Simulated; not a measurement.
# F8Ba2Cu2, r2SCAN: a self-consistent calculation at fixed positions

Program: an electronic-structure code (development build), plane waves with its own PAW datasets. The cell is disordered. It was generated, and needn't be a real material.

## Input

Lengths are in Å, energies in eV and positions fractional. Keys for the starting density, mixing and convergence are left out.

```yaml
crystal:
  lattice:
    - [4.949903, 0.694674, -1.193297]
    - [1.118676, 6.189155, 1.020712]
    - [3.339997, -0.649766, 5.42757]
  atoms:
    - { symbol: F, position: [0.238898, 0.021348, 0.401783] }
    - { symbol: F, position: [0.416577, 0.896292, 0.806588] }
    - { symbol: F, position: [0.021319, 0.874245, 0.350749] }
    - { symbol: F, position: [0.260012, 0.439489, 0.624674] }
    - { symbol: F, position: [0.890406, 0.713469, 0.642347] }
    - { symbol: F, position: [0.483508, 0.660339, 0.180884] }
    - { symbol: F, position: [0.090212, 0.68031, 0.82923] }
    - { symbol: F, position: [0.251358, 0.875051, 0.087158] }
    - { symbol: Ba, position: [0.714702, 0.047178, 0.038624] }
    - { symbol: Ba, position: [0.006142, 0.458498, 0.256009] }
    - { symbol: Cu, position: [0.550994, 0.530838, 0.783952] }
    - { symbol: Cu, position: [0.605039, 0.135007, 0.553183] }
kpoints:
  mp_grid: { grid: [4, 3, 3], shift: [0.5, 0.5, 0.0] }
magnetization:
  spin_polarized: false
scf:
  occupations: { method: fermi_dirac }
  lower_state_search: "off"
hamiltonian:
  pseudopotentials: { kind: paw }
  xc: r2scan
basis:
  ecutwfc: 500
```

## Result

- Free energy: -31660.2095 eV per cell, -2638.3508 eV per atom (its zero depends on the PAW datasets)
- Energy extrapolated to zero smearing: -31660.1535 eV per cell
- Valence electrons: 114
- k-points at the start of the run: 18
- Spin: not polarised

Electrons near each atom are the smooth valence density's integral over a sphere (radii in Å: F 0.96, Ba 1.40, Cu 1.40). The spheres may overlap, only waves up to 11 Å⁻¹ are summed, and the values aren't ionic charges.

| Atom | Electrons |
|---|---|
| F 1 | 6.67 |
| F 2 | 6.64 |
| F 3 | 6.62 |
| F 4 | 6.63 |
| F 5 | 6.61 |
| F 6 | 6.71 |
| F 7 | 6.67 |
| F 8 | 6.65 |
| Ba 9 | 7.30 |
| Ba 10 | 7.28 |
| Cu 11 | 18.00 |
| Cu 12 | 17.96 |

Long-wave Fourier components of the smooth valence density, as the integral over the cell of the density times exp(-iG·r), in electrons:

| h k l | d, Å | Re | Im |
|---|---|---|---|
| 0 1 0 | 6.137 | 1.46 | 14.6 |
| 0 0 1 | 6.117 | -10.6 | 17.2 |
| 1 0 0 | 4.774 | -19.9 | -2.16 |
| 0 1 1 | 4.460 | -10.5 | -0.42 |
| 1 0 1 | 4.380 | -9.36 | -24.9 |
| 1 1 0 | 4.296 | 12.5 | 10.9 |
| 0 1 -1 | 4.216 | -6.02 | 34.1 |
| 1 1 1 | 4.101 | -0.61 | -17.8 |
| 1 -1 0 | 3.397 | -8.21 | -11.5 |
| 1 0 -1 | 3.351 | 6.97 | 14.2 |
| 1 -1 1 | 3.196 | 5.41 | 13.9 |
| 1 1 -1 | 3.126 | 20.8 | -20.7 |
| 0 2 0 | 3.069 | 17.8 | -13.5 |
| 0 0 2 | 3.059 | -11.5 | -5.64 |

This state isn't known to be the ground state.
